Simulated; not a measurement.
# Ru8Ho4, PBE: a self-consistent calculation at fixed positions

Program: an electronic-structure code (development build), plane waves with its own PAW datasets. The cell is a slab in vacuum. It was generated, and needn't be a real material.

## Input

Lengths are in Å, energies in eV and positions fractional. Keys for the starting density, mixing and convergence are left out.

```yaml
crystal:
  lattice:
    - [5.33194, 0.0, 0.0]
    - [2.747261, -4.567855, 0.0]
    - [0.0, 0.0, 20.311724]
  atoms:
    - { symbol: Ru, position: [0.892974, 0.90053, 0.179727] }
    - { symbol: Ru, position: [0.241838, 0.255752, 0.386909] }
    - { symbol: Ru, position: [0.953573, 0.3705, 0.174083] }
    - { symbol: Ru, position: [0.228471, 0.733334, 0.385227] }
    - { symbol: Ru, position: [0.752226, 0.725311, 0.05924] }
    - { symbol: Ru, position: [0.07595, 0.068877, 0.278618] }
    - { symbol: Ru, position: [0.423833, 0.862319, 0.170083] }
    - { symbol: Ru, position: [0.736855, 0.246236, 0.383775] }
    - { symbol: Ho, position: [0.079061, 0.03853, 0.039867] }
    - { symbol: Ho, position: [0.379395, 0.38521, 0.245801] }
    - { symbol: Ho, position: [0.3998, 0.409895, 0.09716] }
    - { symbol: Ho, position: [0.709563, 0.758582, 0.301956] }
kpoints:
  mp_grid: { grid: [4, 4, 1], shift: [0.0, 0.0, 0.0] }
magnetization:
  spin_polarized: false
scf:
  occupations: { method: fermi_dirac }
  lower_state_search: "off"
hamiltonian:
  pseudopotentials: { kind: paw }
  xc: pbe
basis:
  ecutwfc: 420
```

## Result

- Free energy: -92292.5907 eV per cell, -7691.0492 eV per atom (its zero depends on the PAW datasets)
- Energy extrapolated to zero smearing: -92291.1446 eV per cell
- Valence electrons: 212
- k-points at the start of the run: 10
- Spin: not polarised

Electrons near each atom are the smooth valence density's integral over a sphere (radii in Å: Ru 1.40, Ho 1.40). The spheres may overlap, only waves up to 11 Å⁻¹ are summed, and the values aren't ionic charges.

| Atom | Electrons |
|---|---|
| Ru 1 | 15.27 |
| Ru 2 | 15.00 |
| Ru 3 | 15.30 |
| Ru 4 | 15.03 |
| Ru 5 | 14.98 |
| Ru 6 | 15.27 |
| Ru 7 | 15.27 |
| Ru 8 | 15.02 |
| Ho 9 | 18.98 |
| Ho 10 | 19.16 |
| Ho 11 | 19.08 |
| Ho 12 | 19.06 |

Long-wave Fourier components of the smooth valence density, as its integral over the cell times exp(-iG·r), in electrons:

| h k l | d, Å | Re | Im |
|---|---|---|---|
| 0 0 1 | 20.312 | 28.8 | -152 |
| 0 0 2 | 10.156 | -35.4 | -14.2 |
| 0 0 3 | 6.771 | 18.2 | -31.7 |
| 0 0 4 | 5.078 | -21.9 | -15.7 |
| 1 1 0 | 4.641 | 5.80 | -1.26 |
| 1 0 0 | 4.569 | 8.16 | -13.1 |
| 0 1 0 | 4.568 | 8.15 | -4.89 |
| 1 1 1 | 4.524 | 0.04 | -4.81 |
| 1 1 -1 | 4.524 | -4.43 | -6.09 |
| 1 0 1 | 4.458 | -2.07 | 1.72 |
| 1 0 -1 | 4.458 | 13.4 | 4.61 |
| 0 1 1 | 4.457 | 1.62 | 6.18 |
| 0 1 -1 | 4.457 | 8.39 | 11.1 |
| 1 1 2 | 4.221 | 11.6 | 0.85 |

This state isn't known to be the ground state.
